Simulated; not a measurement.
# S6P2Tl2, a composed functional: a self-consistent calculation at fixed positions

Program: an electronic-structure code (development build), plane waves with its own PAW datasets. The cell is strained, with displaced atoms. It was generated, and needn't be a real material.

## Input

Lengths are in Å, energies in eV and positions fractional. Keys for the starting density, mixing and convergence are left out.

```yaml
crystal:
  lattice:
    - [0.064404, 6.979807, 0.106003]
    - [3.894439, -3.383484, 4.536555]
    - [4.056668, 3.457606, -4.622589]
  atoms:
    - { symbol: S, position: [0.482018, 0.358647, 0.351181] }
    - { symbol: S, position: [0.51524, 0.666014, 0.727032] }
    - { symbol: P, position: [0.373642, 0.369947, 0.677582] }
    - { symbol: P, position: [0.643562, 0.701604, 0.370872] }
    - { symbol: Tl, position: [0.996925, 0.711441, 0.719983] }
    - { symbol: Tl, position: [0.017074, 0.338032, 0.265247] }
    - { symbol: S, position: [0.488023, 0.212621, 0.762531] }
    - { symbol: S, position: [0.984666, 0.223067, 0.739649] }
    - { symbol: S, position: [0.515007, 0.78769, 0.231677] }
    - { symbol: S, position: [0.037246, 0.811618, 0.270756] }
kpoints:
  mp_grid: { grid: [3, 3, 3], shift: [0.5, 0.5, 0.5] }
magnetization:
  spin_polarized: false
scf:
  occupations: { method: fermi_dirac }
  lower_state_search: "off"
hamiltonian:
  pseudopotentials: { kind: paw }
  xc: { exchange: r2scan, correlation: pbe }
basis:
  ecutwfc: 500
```

## Result

- Free energy: -29867.8022 eV per cell, -2986.7802 eV per atom (its zero depends on the PAW datasets)
- Energy extrapolated to zero smearing: -29867.7984 eV per cell
- Valence electrons: 72
- k-points at the start of the run: 14
- Spin: not polarised

Electrons near each atom are the smooth valence density's integral over a sphere (radii in Å: S 1.32, P 1.39, Tl 1.40). The spheres may overlap, only waves up to 11 Å⁻¹ are summed, and the values aren't ionic charges.

| Atom | Electrons |
|---|---|
| S 1 | 5.70 |
| S 2 | 5.87 |
| P 3 | 6.05 |
| P 4 | 5.18 |
| Tl 5 | 11.11 |
| Tl 6 | 11.11 |
| S 7 | 5.46 |
| S 8 | 5.22 |
| S 9 | 5.42 |
| S 10 | 5.18 |

Long-wave Fourier components of the smooth valence density, as the integral over the cell of the density times exp(-iG·r), in electrons:

| h k l | d, Å | Re | Im |
|---|---|---|---|
| 0 0 1 | 6.098 | -10.9 | 1.53 |
| 0 1 0 | 5.968 | -12.4 | 2.06 |
| 1 0 0 | 5.655 | 7.01 | -1.32 |
| 1 -1 1 | 5.492 | 8.25 | 4.57 |
| 1 0 1 | 5.293 | 2.51 | -1.69 |
| 1 -1 0 | 5.195 | 5.45 | 0.86 |
| 0 1 -1 | 4.630 | 7.29 | -1.35 |
| 0 1 1 | 3.974 | 0.49 | 0.11 |
| 1 0 -1 | 3.522 | -0.12 | 0.89 |
| 1 1 0 | 3.500 | -4.32 | 1.09 |
| 2 -1 1 | 3.488 | 12.1 | 1.13 |
| 1 -1 2 | 3.470 | 1.49 | 0.22 |
| 1 -2 1 | 3.395 | -4.39 | -3.81 |
| 1 0 2 | 3.263 | -11.2 | -1.25 |

This state isn't known to be the ground state.
